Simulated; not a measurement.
# Pt2Cr2In6, a composed functional: a self-consistent calculation at fixed positions

Program: an electronic-structure code (development build), plane waves with its own PAW datasets. The cell is a known structure type with other elements put in, then strained and with its atoms displaced. It was generated, and needn't be a real material.

## Input

Lengths are in Å, energies in eV and positions fractional. Keys for the starting density, mixing and convergence are left out.

```yaml
crystal:
  lattice:
    - [3.072711, 5.427029, 0.043596]
    - [-3.161779, 5.478452, 0.089285]
    - [-0.042433, 0.071252, 5.716296]
  atoms:
    - { symbol: Pt, position: [0.325978, 0.322115, 0.754398] }
    - { symbol: Pt, position: [0.672461, 0.678675, 0.241614] }
    - { symbol: Cr, position: [0.016613, 0.999278, 0.993897] }
    - { symbol: Cr, position: [0.003052, 0.999717, 0.495393] }
    - { symbol: In, position: [0.201057, 0.189347, 0.263018] }
    - { symbol: In, position: [0.807538, 0.38254, 0.77169] }
    - { symbol: In, position: [0.604226, 0.21551, 0.233712] }
    - { symbol: In, position: [0.807825, 0.802714, 0.753187] }
    - { symbol: In, position: [0.19679, 0.623824, 0.265319] }
    - { symbol: In, position: [0.383007, 0.821807, 0.757566] }
kpoints:
  mp_grid: { grid: [4, 4, 3], shift: [0.5, 0.0, 0.5] }
magnetization:
  spin_polarized: false
scf:
  occupations: { method: gaussian, width: 0.0209 }
  lower_state_search: "off"
hamiltonian:
  pseudopotentials: { kind: paw }
  xc:
    exchange: { pbe: { weight: 1.0, kappa: 0.627, mu: 0.268 } }
    correlation: pbe
basis:
  ecutwfc: 420
```

## Result

- Free energy: -65729.8836 eV per cell, -6572.9884 eV per atom (its zero depends on the PAW datasets)
- Energy extrapolated to zero smearing: -65729.8817 eV per cell
- Valence electrons: 142
- k-points at the start of the run: 24
- Spin: not polarised

Electrons near each atom are the smooth valence density's integral over a sphere (radii in Å: Pt 1.40, Cr 1.40, In 1.40). The spheres may overlap, only waves up to 11 Å⁻¹ are summed, and the values aren't ionic charges.

| Atom | Electrons |
|---|---|
| Pt 1 | 16.76 |
| Pt 2 | 16.75 |
| Cr 3 | 13.74 |
| Cr 4 | 13.67 |
| In 5 | 11.71 |
| In 6 | 11.71 |
| In 7 | 11.71 |
| In 8 | 11.68 |
| In 9 | 11.74 |
| In 10 | 11.78 |

Long-wave Fourier components of the smooth valence density, as its integral over the cell times exp(-iG·r), in electrons:

| h k l | d, Å | Re | Im |
|---|---|---|---|
| 0 0 1 | 5.715 | 2.64 | 0.16 |
| 1 1 0 | 5.451 | 5.82 | -2.31 |
| 0 1 0 | 5.449 | 10.1 | -0.21 |
| 1 0 0 | 5.374 | 8.17 | -2.54 |
| 0 1 1 | 3.994 | 1.54 | 0.66 |
| 1 1 1 | 3.993 | 1.15 | -3.98 |
| 1 0 -1 | 3.916 | -2.49 | 1.17 |
| 1 0 1 | 3.914 | -0.75 | 3.90 |
| 1 1 -1 | 3.897 | -0.43 | -0.28 |
| 0 1 -1 | 3.896 | -2.69 | -2.23 |
| 1 2 0 | 3.162 | 29.3 | -3.65 |
| 2 1 0 | 3.118 | 30.1 | -2.00 |
| 1 -1 0 | 3.117 | 30.3 | -4.10 |
| 0 0 2 | 2.857 | -45.2 | 4.74 |

This state isn't known to be the ground state.
